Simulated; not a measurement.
# Rh3Sc, r2SCAN: a self-consistent calculation at fixed positions

Program: an electronic-structure code (development build), plane waves with its own PAW datasets. The cell matches entry 1523573 of the Crystallography Open Database, at 1.006 times its volume per atom.

## Input

Lengths are in Å, energies in eV and positions fractional. Keys for the starting density, mixing and convergence are left out.

```yaml
crystal:
  lattice:
    - [3.917209, 0.0, 0.0]
    - [0.0, 3.917209, 0.0]
    - [0.0, 0.0, 3.917209]
  atoms:
    - { symbol: Rh, position: [0.0, 0.5, 0.5] }
    - { symbol: Rh, position: [0.5, 0.0, 0.5] }
    - { symbol: Rh, position: [0.5, 0.5, 0.0] }
    - { symbol: Sc, position: [0.0, 0.0, 0.0] }
kpoints:
  mp_grid: { grid: [5, 5, 5], shift: [0.0, 0.0, 0.0] }
magnetization:
  spin_polarized: false
scf:
  occupations: { method: fermi_dirac }
  lower_state_search: "off"
hamiltonian:
  pseudopotentials: { kind: paw }
  xc: r2scan
basis:
  ecutwfc: 500
```

## Result

- Free energy: -21389.0452 eV per cell, -5347.2613 eV per atom (its zero depends on the PAW datasets)
- Energy extrapolated to zero smearing: -21388.9891 eV per cell
- Valence electrons: 62
- k-points at the start of the run: 10
- Spin: not polarised

Electrons near each atom are the smooth valence density's integral over a sphere (radii in Å: Rh 1.40, Sc 1.40). The spheres may overlap, only waves up to 11 Å⁻¹ are summed, and the values aren't ionic charges.

| Atom | Electrons |
|---|---|
| Rh 1 | 16.37 |
| Rh 2 | 16.37 |
| Rh 3 | 16.37 |
| Sc 4 | 9.82 |

Long-wave Fourier components of the smooth valence density, as its integral over the cell times exp(-iG·r), in electrons:

| h k l | d, Å | Re | Im |
|---|---|---|---|
| 0 0 1 | 3.917 | -5.15 | 0.00 |
| 0 1 0 | 3.917 | -5.15 | 0.00 |
| 1 0 0 | 3.917 | -5.15 | 0.00 |
| 0 1 1 | 2.770 | -4.11 | 0.00 |
| 0 1 -1 | 2.770 | -4.11 | 0.00 |
| 1 0 1 | 2.770 | -4.11 | 0.00 |
| 1 0 -1 | 2.770 | -4.11 | 0.00 |
| 1 1 0 | 2.770 | -4.11 | 0.00 |
| 1 -1 0 | 2.770 | -4.11 | 0.00 |
| 1 1 1 | 2.262 | 28.5 | 0.00 |
| 1 1 -1 | 2.262 | 28.5 | 0.00 |
| 1 -1 1 | 2.262 | 28.5 | 0.00 |
| 1 -1 -1 | 2.262 | 28.5 | 0.00 |
| 0 0 2 | 1.959 | 23.2 | 0.00 |

This state isn't known to be the ground state.
